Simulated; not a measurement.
# HfBrOH, B3LYP: a self-consistent calculation at fixed positions

Program: an electronic-structure code (development build), plane waves with its own PAW datasets. The system is an isolated atom, molecule or cluster in a periodic box.

## Input

Lengths are in Å, energies in eV and positions fractional. Keys for the starting density, mixing and convergence are left out.

```yaml
crystal:
  lattice:
    - [11.93773, 0.0, 0.0]
    - [0.0, 11.93773, 0.0]
    - [0.0, 0.0, 11.93773]
  atoms:
    - { symbol: Hf, position: [0.5, 0.5, 0.5] }
    - { symbol: Br, position: [0.694494038, 0.5, 0.63492645] }
    - { symbol: O, position: [0.350454085, 0.5, 0.603744566] }
    - { symbol: H, position: [0.364252828, 0.5, 0.683889395] }
kpoints:
  mp_grid: { grid: [1, 1, 1], shift: [0, 0, 0] }
magnetization:
  spin_polarized: false
scf:
  occupations: { method: fermi_dirac }
hamiltonian:
  pseudopotentials: { kind: paw }
  xc: b3lyp
total_charge: 1
basis:
  ecutwfc: 420
```

## Result

- Free energy: -19106.2187 eV per cell, -4776.5547 eV per atom (its zero depends on the PAW datasets)
- Valence electrons: 39
- k-points at the start of the run: 1
- Spin: not polarised

Electrons near each atom are the smooth valence density's integral over a sphere (radii in Å: Hf 1.40, Br 1.40, O 0.95, H 0.66). The spheres may overlap, only waves up to 11 Å⁻¹ are summed, and the values aren't ionic charges.

| Atom | Electrons |
|---|---|
| Hf 1 | 23.38 |
| Br 2 | 5.88 |
| O 3 | 5.73 |
| H 4 | 1.02 |

Long-wave Fourier components of the smooth valence density, as its integral over the cell times exp(-iG·r), in electrons:

| h k l | d, Å | Re | Im |
|---|---|---|---|
| 0 0 1 | 11.938 | -33.9 | 9.55 |
| 0 1 0 | 11.938 | -37.7 | 0.00 |
| 1 0 0 | 11.938 | -30.6 | 0.72 |
| 0 1 1 | 8.441 | 32.9 | -9.15 |
| 0 1 -1 | 8.441 | 32.9 | 9.15 |
| 1 0 1 | 8.441 | 27.1 | -4.23 |
| 1 0 -1 | 8.441 | 29.0 | 4.58 |
| 1 1 0 | 8.441 | 29.8 | -0.49 |
| 1 -1 0 | 8.441 | 29.8 | -0.49 |
| 1 1 1 | 6.892 | -26.5 | 3.94 |
| 1 1 -1 | 6.892 | -28.0 | -4.54 |
| 1 -1 1 | 6.892 | -26.5 | 3.94 |
| 1 -1 -1 | 6.892 | -28.0 | -4.54 |
| 0 0 2 | 5.969 | 23.0 | -12.0 |

This state isn't known to be the ground state.
